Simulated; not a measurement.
# FeAs2, LDA +U with spin-orbit coupling: a self-consistent calculation at fixed positions

Program: an electronic-structure code (development build), plane waves with its own PAW datasets. The cell is a known structure type with other elements put in, then strained and with its atoms displaced. It was generated, and needn't be a real material.

## Input

Lengths are in Å, energies in eV and positions fractional. Keys for the starting density, mixing and convergence are left out.

```yaml
crystal:
  lattice:
    - [3.400633, -0.011808, -0.004724]
    - [-1.710542, 2.939646, -0.013734]
    - [-0.007794, -0.030661, 5.605071]
  atoms:
    - { symbol: Fe, position: [0.00936, 0.944535, 0.98062], spin: 4, spin_axis: [-0.00139, -0.00547, 0.99998] }
    - { symbol: As, position: [0.393031, 0.688172, 0.275364] }
    - { symbol: As, position: [0.715597, 0.306895, 0.750118] }
kpoints:
  mp_grid: { grid: [6, 6, 3], shift: [0.5, 0.0, 0.5] }
magnetization:
  noncollinear: true
  spin_orbit: true
scf:
  occupations: { method: fermi_dirac }
hamiltonian:
  pseudopotentials: { kind: paw_fr }
  xc: lda
  hubbard:
    projectors: all-electron-ortho-atomic
    sites: [{ species: Fe, l: d, u_eff: 1.48 }]
basis:
  ecutwfc: 420
```

## Result

- Free energy: -13965.9222 eV per cell, -4655.3074 eV per atom (its zero depends on the PAW datasets)
- Energy extrapolated to zero smearing: -13965.8857 eV per cell
- Valence electrons: 46
- k-points at the start of the run: 108
- Spin: spinor wavefunctions
- Total spin moment of the cell: about (0.0, 0.0, 1.9) μB

Electrons near each atom are the smooth valence density's integral over a sphere (radii in Å: Fe 1.40, As 1.40). The spheres may overlap, only waves up to 11 Å⁻¹ are summed, and the values aren't ionic charges. The spin moments are the program's own, under a smooth weight round each atom that overlaps its neighbours', so an atom can show some of a neighbour's spin and they needn't add up to the total.

| Atom | Electrons | Spin moment (x, y, z), μB |
|---|---|---|
| Fe 1 | 15.93 | 0.00, -0.01, 1.99 |
| As 2 | 13.84 | 0.00, 0.00, -0.04 |
| As 3 | 14.12 | 0.00, 0.00, -0.02 |

Eigenvalues of the Hubbard occupation matrices (spin and orbital together):

- Fe 1 3d: 0.30 0.40 0.45 0.59 0.61 0.80 0.80 0.95 0.96 0.97

Long-wave Fourier components of the smooth valence density, as its integral over the cell times exp(-iG·r), in electrons:

| h k l | d, Å | Re | Im |
|---|---|---|---|
| 0 0 1 | 5.605 | 12.2 | 1.92 |
| 1 -1 0 | 2.951 | -0.68 | -0.38 |
| 0 1 0 | 2.934 | 3.42 | 3.76 |
| 1 0 0 | 2.933 | 1.45 | 2.87 |
| 0 0 2 | 2.802 | -7.99 | 5.67 |
| 1 -1 1 | 2.615 | 23.9 | -9.45 |
| 0 1 -1 | 2.611 | -6.06 | 0.81 |
| 1 -1 -1 | 2.608 | -4.10 | -1.56 |
| 1 0 -1 | 2.607 | 25.8 | -5.99 |
| 1 0 1 | 2.590 | -2.86 | 6.62 |
| 0 1 1 | 2.587 | 26.4 | 3.61 |
| 0 1 -2 | 2.038 | 15.7 | 2.21 |
| 1 -1 2 | 2.035 | 14.2 | -4.67 |
| 1 0 -2 | 2.034 | 13.6 | -3.60 |

This state isn't known to be the ground state.
